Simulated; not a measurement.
# GeScRh2, PBEsol with spin-orbit coupling: a self-consistent calculation at fixed positions

Program: an electronic-structure code (development build), plane waves with its own PAW datasets. The cell is a known structure type with other elements put in, then strained and with its atoms displaced. It was generated, and needn't be a real material.

## Input

Lengths are in Å, energies in eV and positions fractional. Keys for the starting density, mixing and convergence are left out.

```yaml
crystal:
  lattice:
    - [0.134389, 3.20048, 3.23229]
    - [3.148728, 0.102892, 3.263787]
    - [2.982025, 3.065275, 0.269594]
  atoms:
    - { symbol: Ge, position: [0.044525, 0.983049, 0.033033] }
    - { symbol: Sc, position: [0.57285, 0.485809, 0.447135] }
    - { symbol: Rh, position: [0.264624, 0.263305, 0.179091] }
    - { symbol: Rh, position: [0.708784, 0.806705, 0.707766] }
kpoints:
  mp_grid: { grid: [5, 5, 5], shift: [0.5, 0.0, 0.5] }
magnetization:
  noncollinear: true
  spin_orbit: true
scf:
  occupations: { method: fermi_dirac }
hamiltonian:
  pseudopotentials: { kind: paw_fr }
  xc: pbesol
basis:
  ecutwfc: 420
```

## Result

- Free energy: -19048.0895 eV per cell, -4762.0224 eV per atom (its zero depends on the PAW datasets)
- Energy extrapolated to zero smearing: -19048.0486 eV per cell
- Valence electrons: 59
- k-points at the start of the run: 63
- Spin: spinor wavefunctions, with every site's spin moment under 0.01 μB

Electrons near each atom are the smooth valence density's integral over a sphere (radii in Å: Ge 1.40, Sc 1.40, Rh 1.40). The spheres may overlap, only waves up to 11 Å⁻¹ are summed, and the values aren't ionic charges.

| Atom | Electrons |
|---|---|
| Ge 1 | 13.54 |
| Sc 2 | 10.28 |
| Rh 3 | 16.54 |
| Rh 4 | 16.68 |

Long-wave Fourier components of the smooth valence density, as its integral over the cell times exp(-iG·r), in electrons:

| h k l | d, Å | Re | Im |
|---|---|---|---|
| 1 1 1 | 3.726 | 1.22 | -4.01 |
| 0 1 0 | 3.571 | 6.50 | -0.27 |
| 1 0 0 | 3.514 | -0.61 | -0.03 |
| 0 0 1 | 3.317 | 5.40 | -3.62 |
| 1 1 0 | 3.095 | -6.03 | -1.07 |
| 1 0 1 | 3.074 | -4.60 | -14.8 |
| 0 1 1 | 2.987 | -5.30 | -1.19 |
| 2 1 1 | 2.271 | 25.7 | -2.46 |
| 1 2 1 | 2.264 | 28.1 | -1.92 |
| 1 -1 0 | 2.160 | 24.5 | -0.98 |
| 1 1 2 | 2.125 | 22.6 | 4.92 |
| 0 1 -1 | 2.101 | 23.3 | -6.46 |
| 1 0 -1 | 2.050 | 23.1 | -7.06 |
| 2 2 1 | 1.954 | 2.59 | -2.21 |

This state isn't known to be the ground state.
